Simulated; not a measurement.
# O4Al2Rb2, PBE: a self-consistent calculation at fixed positions

Program: an electronic-structure code (development build), plane waves with its own PAW datasets. The cell is strained, with displaced atoms. It was generated, and needn't be a real material.

## Input

Lengths are in Å, energies in eV and positions fractional. Keys for the starting density, mixing and convergence are left out.

```yaml
crystal:
  lattice:
    - [-0.019181, 3.903595, 3.943577]
    - [3.880807, 0.017616, 3.90678]
    - [3.903548, 3.889539, -0.005125]
  atoms:
    - { symbol: O, position: [0.124158, 0.126014, 0.129677] }
    - { symbol: O, position: [0.623504, 0.127485, 0.125092] }
    - { symbol: O, position: [0.128103, 0.123145, 0.624657] }
    - { symbol: O, position: [0.131922, 0.613751, 0.121693] }
    - { symbol: Al, position: [0.00309, 0.001023, 0.992651] }
    - { symbol: Al, position: [0.258483, 0.244862, 0.25102] }
    - { symbol: Rb, position: [0.495522, 0.502005, 0.499911] }
    - { symbol: Rb, position: [0.743936, 0.74926, 0.749421] }
kpoints:
  mp_grid: { grid: [4, 4, 4], shift: [0.5, 0.0, 0.5] }
magnetization:
  spin_polarized: false
scf:
  occupations: { method: fermi_dirac }
  lower_state_search: "off"
hamiltonian:
  pseudopotentials: { kind: paw }
  xc: pbe
basis:
  ecutwfc: 420
```

## Result

- Free energy: -9888.8494 eV per cell, -1236.1062 eV per atom (its zero depends on the PAW datasets)
- Energy extrapolated to zero smearing: -9888.8494 eV per cell
- Valence electrons: 48
- k-points at the start of the run: 32
- Spin: not polarised

Electrons near each atom are the smooth valence density's integral over a sphere (radii in Å: O 0.95, Al 1.40, Rb 1.40). The spheres may overlap, only waves up to 11 Å⁻¹ are summed, and the values aren't ionic charges.

| Atom | Electrons |
|---|---|
| O 1 | 5.87 |
| O 2 | 5.89 |
| O 3 | 5.90 |
| O 4 | 5.88 |
| Al 5 | 5.17 |
| Al 6 | 5.78 |
| Rb 7 | 7.48 |
| Rb 8 | 7.48 |

Long-wave Fourier components of the smooth valence density, as the integral over the cell of the density times exp(-iG·r), in electrons:

| h k l | d, Å | Re | Im |
|---|---|---|---|
| 1 0 0 | 4.537 | 2.47 | -3.51 |
| 0 0 1 | 4.515 | 2.96 | -3.03 |
| 1 1 1 | 4.507 | 3.08 | 3.22 |
| 0 1 0 | 4.480 | 2.73 | -3.29 |
| 1 1 0 | 3.928 | -0.16 | -0.15 |
| 0 1 1 | 3.902 | -0.84 | -0.11 |
| 1 0 1 | 3.888 | -0.20 | -0.01 |
| 1 0 -1 | 2.783 | 8.05 | 0.10 |
| 2 1 1 | 2.774 | 8.03 | 0.46 |
| 1 1 2 | 2.755 | 7.93 | 0.81 |
| 1 2 1 | 2.753 | 7.97 | -0.23 |
| 1 -1 0 | 2.753 | 7.95 | 0.55 |
| 0 1 -1 | 2.752 | 7.91 | -0.29 |
| 2 1 0 | 2.377 | -7.92 | -8.28 |

This state isn't known to be the ground state.
